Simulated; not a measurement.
# Mg2C2O6, a composed functional: a self-consistent calculation at fixed positions

Program: an electronic-structure code (development build), plane waves with its own PAW datasets. The cell is strained, with displaced atoms. It was generated, and needn't be a real material.

## Input

Lengths are in Å, energies in eV and positions fractional. Keys for the starting density, mixing and convergence are left out.

```yaml
crystal:
  lattice:
    - [2.21934, 3.838907, -0.015461]
    - [-2.345787, 3.911911, -0.098944]
    - [0.132342, -2.654966, 4.852494]
  atoms:
    - { symbol: Mg, position: [0.994753, 0.001999, 0.997551] }
    - { symbol: Mg, position: [0.496132, 0.500351, 0.501392] }
    - { symbol: C, position: [0.248085, 0.255895, 0.75024] }
    - { symbol: C, position: [0.756445, 0.746089, 0.24892] }
    - { symbol: O, position: [0.54432, 0.960451, 0.752285] }
    - { symbol: O, position: [0.250318, 0.520299, 0.752769] }
    - { symbol: O, position: [0.969322, 0.249409, 0.747924] }
    - { symbol: O, position: [0.470204, 0.014075, 0.245966] }
    - { symbol: O, position: [0.753195, 0.476155, 0.254881] }
    - { symbol: O, position: [0.02585, 0.730854, 0.239977] }
kpoints:
  mp_grid: { grid: [5, 5, 4], shift: [0.0, 0.5, 0.0] }
magnetization:
  spin_polarized: false
scf:
  occupations: { method: fermi_dirac }
  lower_state_search: "off"
hamiltonian:
  pseudopotentials: { kind: paw }
  xc: { exchange: { b88: 0.19, rpbe: 0.81 }, correlation: pbe }
basis:
  ecutwfc: 420
```

## Result

- Free energy: -7775.5131 eV per cell, -777.5513 eV per atom (its zero depends on the PAW datasets)
- Energy extrapolated to zero smearing: -7775.5131 eV per cell
- Valence electrons: 64
- k-points at the start of the run: 51
- Spin: not polarised

Electrons near each atom are the smooth valence density's integral over a sphere (radii in Å: Mg 1.40, C 1.06, O 0.95). The spheres may overlap, only waves up to 11 Å⁻¹ are summed, and the values aren't ionic charges.

| Atom | Electrons |
|---|---|
| Mg 1 | 9.88 |
| Mg 2 | 9.77 |
| C 3 | 6.28 |
| C 4 | 6.69 |
| O 5 | 6.00 |
| O 6 | 6.18 |
| O 7 | 6.11 |
| O 8 | 6.10 |
| O 9 | 6.13 |
| O 10 | 6.21 |

Long-wave Fourier components of the smooth valence density, as its integral over the cell times exp(-iG·r), in electrons:

| h k l | d, Å | Re | Im |
|---|---|---|---|
| 0 0 1 | 4.810 | 0.44 | 0.19 |
| 0 1 0 | 3.797 | -0.78 | 0.57 |
| 1 1 -1 | 3.768 | 0.50 | -0.32 |
| 1 0 0 | 3.760 | 0.29 | 0.71 |
| 0 1 -1 | 3.559 | 3.94 | -0.21 |
| 1 0 -1 | 3.392 | 4.78 | 0.18 |
| 1 1 0 | 3.372 | 3.19 | 0.13 |
| 1 1 -2 | 2.678 | 22.7 | 0.24 |
| 1 0 1 | 2.663 | 21.8 | 0.11 |
| 0 1 1 | 2.615 | 22.6 | 0.66 |
| 0 0 2 | 2.405 | -13.2 | -0.23 |
| 0 1 -2 | 2.391 | 0.25 | -0.47 |
| 1 0 -2 | 2.297 | -0.05 | -0.22 |
| 1 1 1 | 2.283 | -0.66 | 1.15 |

This state isn't known to be the ground state.
